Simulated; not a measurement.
# Ni4B4, r2SCAN: a self-consistent calculation at fixed positions

Program: an electronic-structure code (development build), plane waves with its own PAW datasets. The cell is strained, with displaced atoms. It was generated, and needn't be a real material.

## Input

Lengths are in Å, energies in eV and positions fractional. Keys for the starting density, mixing and convergence are left out.

```yaml
crystal:
  lattice:
    - [2.664899, 0.003119, 2.938491]
    - [1.237956, -3.620097, 0.089298]
    - [2.660354, 0.144565, -2.934009]
  atoms:
    - { symbol: Ni, position: [0.178768, 0.65169, 0.960439] }
    - { symbol: Ni, position: [0.698601, 0.677653, 0.454695] }
    - { symbol: Ni, position: [0.356218, 0.280148, 0.590614] }
    - { symbol: Ni, position: [0.816517, 0.352604, 0.061746] }
    - { symbol: B, position: [0.363637, 0.046906, 0.025741] }
    - { symbol: B, position: [0.832459, 0.131917, 0.591261] }
    - { symbol: B, position: [0.168654, 0.811853, 0.400382] }
    - { symbol: B, position: [0.60601, 0.796282, 0.951191] }
kpoints:
  mp_grid: { grid: [5, 5, 5], shift: [0.0, 0.5, 0.5] }
magnetization:
  spin_polarized: false
scf:
  occupations: { method: fermi_dirac }
  lower_state_search: "off"
hamiltonian:
  pseudopotentials: { kind: paw }
  xc: r2scan
basis:
  ecutwfc: 500
```

## Result

- Free energy: -24002.1867 eV per cell, -3000.2733 eV per atom (its zero depends on the PAW datasets)
- Energy extrapolated to zero smearing: -24002.1499 eV per cell
- Valence electrons: 84
- k-points at the start of the run: 63
- Spin: not polarised

Electrons near each atom are the smooth valence density's integral over a sphere (radii in Å: Ni 1.38, B 1.15). The spheres may overlap, only waves up to 11 Å⁻¹ are summed, and the values aren't ionic charges.

| Atom | Electrons |
|---|---|
| Ni 1 | 19.26 |
| Ni 2 | 19.17 |
| Ni 3 | 19.08 |
| Ni 4 | 19.13 |
| B 5 | 4.21 |
| B 6 | 3.38 |
| B 7 | 3.37 |
| B 8 | 4.57 |

Long-wave Fourier components of the smooth valence density, as the integral over the cell of the density times exp(-iG·r), in electrons:

| h k l | d, Å | Re | Im |
|---|---|---|---|
| 0 0 1 | 3.869 | 2.11 | 2.08 |
| 1 0 0 | 3.818 | -2.46 | 2.38 |
| 0 1 0 | 3.650 | -22.7 | 0.61 |
| 1 1 0 | 3.055 | -5.16 | -0.45 |
| 0 1 1 | 2.957 | -2.09 | 2.56 |
| 1 0 -1 | 2.934 | 3.52 | 0.20 |
| 1 0 1 | 2.543 | 32.2 | -7.54 |
| 1 1 1 | 2.457 | 9.05 | -3.39 |
| 0 1 -1 | 2.430 | -10.1 | -0.58 |
| 1 -1 0 | 2.356 | -1.98 | -7.57 |
| 1 1 -1 | 2.342 | 36.2 | 2.27 |
| 1 -1 -1 | 2.235 | -40.2 | 1.23 |
| 0 0 2 | 1.935 | 30.4 | -5.85 |
| 2 0 0 | 1.909 | -23.7 | 3.32 |

This state isn't known to be the ground state. Spin polarisation was switched off, and a magnetic state may lie much lower.
